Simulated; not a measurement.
# Ba2Ag4S4, PBE: a self-consistent calculation at fixed positions

Program: an electronic-structure code (development build), plane waves with its own PAW datasets. The cell is strained, with displaced atoms. It was generated, and needn't be a real material.

## Input

Lengths are in Å, energies in eV and positions fractional. Keys for the starting density, mixing and convergence are left out.

```yaml
crystal:
  lattice:
    - [6.80772, 3.683401, 0.040438]
    - [-2.379522, 3.874414, 0.015538]
    - [0.02042, 0.041219, 7.376634]
  atoms:
    - { symbol: Ba, position: [0.010812, 0.955744, 0.007192] }
    - { symbol: Ba, position: [0.501177, 0.492016, 0.994941] }
    - { symbol: Ag, position: [0.174581, 0.490022, 0.620402] }
    - { symbol: Ag, position: [0.662501, 0.982184, 0.600661] }
    - { symbol: Ag, position: [0.333634, 0.024341, 0.342388] }
    - { symbol: Ag, position: [0.833226, 0.469492, 0.380601] }
    - { symbol: S, position: [0.18303, 0.502171, 0.237761] }
    - { symbol: S, position: [0.669362, 0.031153, 0.238599] }
    - { symbol: S, position: [0.346301, 0.012606, 0.7592] }
    - { symbol: S, position: [0.823356, 0.515033, 0.72648] }
kpoints:
  mp_grid: { grid: [3, 4, 3], shift: [0.5, 0.5, 0.0] }
magnetization:
  spin_polarized: false
scf:
  occupations: { method: fermi_dirac }
  lower_state_search: "off"
hamiltonian:
  pseudopotentials: { kind: paw }
  xc: pbe
basis:
  ecutwfc: 420
```

## Result

- Free energy: -45877.9772 eV per cell, -4587.7977 eV per atom (its zero depends on the PAW datasets)
- Energy extrapolated to zero smearing: -45877.9770 eV per cell
- Valence electrons: 120
- k-points at the start of the run: 18
- Spin: not polarised

Electrons near each atom are the smooth valence density's integral over a sphere (radii in Å: Ba 1.40, Ag 1.40, S 1.32). The spheres may overlap, only waves up to 11 Å⁻¹ are summed, and the values aren't ionic charges.

| Atom | Electrons |
|---|---|
| Ba 1 | 7.36 |
| Ba 2 | 7.39 |
| Ag 3 | 17.86 |
| Ag 4 | 17.93 |
| Ag 5 | 17.92 |
| Ag 6 | 17.97 |
| S 7 | 5.28 |
| S 8 | 5.29 |
| S 9 | 5.24 |
| S 10 | 5.26 |

Long-wave Fourier components of the smooth valence density, as the integral over the cell of the density times exp(-iG·r), in electrons:

| h k l | d, Å | Re | Im |
|---|---|---|---|
| 1 0 0 | 7.728 | -2.36 | -0.93 |
| 0 0 1 | 7.376 | -33.2 | -4.33 |
| 1 0 1 | 5.365 | -1.49 | -4.01 |
| 1 0 -1 | 5.308 | 0.36 | -5.23 |
| 0 1 0 | 4.540 | -0.26 | -4.00 |
| 1 -1 0 | 4.012 | -24.9 | -0.56 |
| 0 1 1 | 3.879 | -2.77 | -0.39 |
| 2 0 0 | 3.864 | -28.0 | 0.20 |
| 0 1 -1 | 3.854 | 6.79 | 7.59 |
| 1 1 0 | 3.824 | -27.4 | 1.07 |
| 0 0 2 | 3.688 | -4.20 | -2.40 |
| 1 -1 -1 | 3.526 | 49.5 | -9.57 |
| 1 -1 1 | 3.523 | 3.87 | -1.93 |
| 2 0 1 | 3.438 | 50.4 | 3.50 |

This state isn't known to be the ground state.
